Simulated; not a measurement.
# Rb2Cu6S4, a composed functional: a self-consistent calculation at fixed positions

Program: an electronic-structure code (development build), plane waves with its own PAW datasets. The cell is strained, with displaced atoms. It was generated, and needn't be a real material.

## Input

Lengths are in Å, energies in eV and positions fractional. Keys for the starting density, mixing and convergence are left out.

```yaml
crystal:
  lattice:
    - [-0.005061, 3.859429, 0.001387]
    - [7.263471, -1.939226, 0.003545]
    - [3.097692, -0.006788, -7.593079]
  atoms:
    - { symbol: Rb, position: [0.185058, 0.280456, 0.960797] }
    - { symbol: Rb, position: [0.946657, 0.740367, 0.029662] }
    - { symbol: Cu, position: [0.632494, 0.158654, 0.3733] }
    - { symbol: Cu, position: [0.467957, 0.829393, 0.621733] }
    - { symbol: Cu, position: [0.673423, 0.383108, 0.60394] }
    - { symbol: Cu, position: [0.39284, 0.614189, 0.437588] }
    - { symbol: Cu, position: [0.122711, 0.123296, 0.572763] }
    - { symbol: Cu, position: [0.928218, 0.872783, 0.416662] }
    - { symbol: S, position: [0.434481, 0.957527, 0.234238] }
    - { symbol: S, position: [0.55355, 0.070508, 0.738324] }
    - { symbol: S, position: [0.152257, 0.382504, 0.310048] }
    - { symbol: S, position: [0.838059, 0.648202, 0.678874] }
kpoints:
  mp_grid: { grid: [5, 3, 3], shift: [0.0, 0.5, 0.5] }
magnetization:
  spin_polarized: false
scf:
  occupations: { method: fermi_dirac }
  lower_state_search: "off"
hamiltonian:
  pseudopotentials: { kind: paw }
  xc: { exchange: { rpbe: 0.49, slater: 0.51 }, correlation: pbe }
basis:
  ecutwfc: 420
```

## Result

- Free energy: -49375.3903 eV per cell, -4114.6159 eV per atom (its zero depends on the PAW datasets)
- Energy extrapolated to zero smearing: -49375.3894 eV per cell
- Valence electrons: 156
- k-points at the start of the run: 23
- Spin: not polarised

Electrons near each atom are the smooth valence density's integral over a sphere (radii in Å: Rb 1.40, Cu 1.40, S 1.32). The spheres may overlap, only waves up to 11 Å⁻¹ are summed, and the values aren't ionic charges.

| Atom | Electrons |
|---|---|
| Rb 1 | 7.52 |
| Rb 2 | 7.53 |
| Cu 3 | 18.99 |
| Cu 4 | 19.04 |
| Cu 5 | 18.89 |
| Cu 6 | 18.63 |
| Cu 7 | 18.99 |
| Cu 8 | 19.08 |
| S 9 | 5.47 |
| S 10 | 5.62 |
| S 11 | 5.43 |
| S 12 | 5.62 |

Long-wave Fourier components of the smooth valence density, as its integral over the cell times exp(-iG·r), in electrons:

| h k l | d, Å | Re | Im |
|---|---|---|---|
| 0 0 1 | 7.595 | -77.8 | 2.87 |
| 0 1 0 | 6.725 | 17.7 | 0.67 |
| 0 1 1 | 6.365 | -9.18 | -6.30 |
| 0 1 -1 | 4.295 | -12.2 | 2.11 |
| 0 1 2 | 4.019 | -4.14 | 8.31 |
| 0 0 2 | 3.797 | 30.9 | -3.92 |
| 1 -1 0 | 3.712 | 4.29 | 1.66 |
| 1 0 0 | 3.708 | -15.9 | 5.31 |
| 0 2 1 | 3.621 | -11.8 | 1.77 |
| 1 -1 -1 | 3.482 | -9.93 | -7.93 |
| 1 0 1 | 3.476 | 18.5 | -12.7 |
| 0 2 0 | 3.362 | -16.0 | -0.51 |
| 1 -1 1 | 3.205 | 1.99 | -4.55 |
| 1 0 -1 | 3.204 | 16.3 | -1.40 |

This state isn't known to be the ground state.
